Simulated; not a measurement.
# NaPd2Sm, PBEsol: a self-consistent calculation at fixed positions

Program: an electronic-structure code (development build), plane waves with its own PAW datasets. The cell is a known structure type with other elements put in, then strained and with its atoms displaced. It was generated, and needn't be a real material.

## Input

Lengths are in Å, energies in eV and positions fractional. Keys for the starting density, mixing and convergence are left out.

```yaml
crystal:
  lattice:
    - [-0.018509, 3.589154, 3.441533]
    - [3.599556, -0.01671, 3.439735]
    - [3.58125, 3.569049, 0.001596]
  atoms:
    - { symbol: Na, position: [0.057625, 0.942031, 0.958231] }
    - { symbol: Pd, position: [0.307127, 0.303036, 0.157447], spin: 1, spin_axis: [1.0, 0.0, 0.0] }
    - { symbol: Pd, position: [0.786688, 0.676486, 0.705716], spin: 1, spin_axis: [-0.5, 0.86602, 0.0] }
    - { symbol: Sm, position: [0.520149, 0.482921, 0.495407], spin: 5, spin_axis: [-0.49999, -0.86603, 0.0] }
kpoints:
  mp_grid: { grid: [5, 5, 5], shift: [0.5, 0.0, 0.0] }
magnetization:
  noncollinear: true
  spin_orbit: false
scf:
  occupations: { method: fermi_dirac }
hamiltonian:
  pseudopotentials: { kind: paw }
  xc: pbesol
basis:
  ecutwfc: 420
```

## Result

- Free energy: -23434.7246 eV per cell, -5858.6812 eV per atom (its zero depends on the PAW datasets)
- Energy extrapolated to zero smearing: -23434.5469 eV per cell
- Valence electrons: 61
- k-points at the start of the run: 63
- Spin: spinor wavefunctions
- Total spin moment of the cell: about (4.1, -3.9, 0.0) μB

Electrons near each atom are the smooth valence density's integral over a sphere (radii in Å: Na 1.40, Pd 1.40, Sm 1.40). The spheres may overlap, only waves up to 11 Å⁻¹ are summed, and the values aren't ionic charges. The spin moments are the program's own, under a smooth weight round each atom that overlaps its neighbours', so an atom can show some of a neighbour's spin and they needn't add up to the total.

| Atom | Electrons | Spin moment (x, y, z), μB |
|---|---|---|
| Na 1 | 8.45 | 0.01, -0.01, 0.00 |
| Pd 2 | 17.21 | -0.02, 0.01, 0.00 |
| Pd 3 | 17.20 | -0.02, 0.02, 0.00 |
| Sm 4 | 13.78 | 3.77, -3.61, 0.00 |

Long-wave Fourier components of the smooth valence density, as its integral over the cell times exp(-iG·r), in electrons:

| h k l | d, Å | Re | Im |
|---|---|---|---|
| 1 0 0 | 4.103 | -5.80 | -0.70 |
| 0 1 0 | 4.100 | -15.1 | 0.76 |
| 1 1 1 | 4.075 | 4.59 | 3.54 |
| 0 0 1 | 4.073 | 0.02 | 3.38 |
| 0 1 1 | 3.599 | -6.75 | -6.65 |
| 1 0 1 | 3.587 | -8.90 | -5.29 |
| 1 1 0 | 3.440 | -5.56 | 5.10 |
| 1 -1 0 | 2.554 | 29.6 | -12.5 |
| 1 1 2 | 2.528 | 28.4 | 14.9 |
| 1 0 -1 | 2.487 | 26.3 | -17.3 |
| 1 2 1 | 2.487 | 26.3 | 8.28 |
| 2 1 1 | 2.484 | 31.2 | -3.14 |
| 0 1 -1 | 2.482 | 28.7 | -4.78 |
| 1 -1 -1 | 2.167 | -4.73 | -1.04 |

This state isn't known to be the ground state. An open f shell has many self-consistent states, and a run often ends in a higher one.
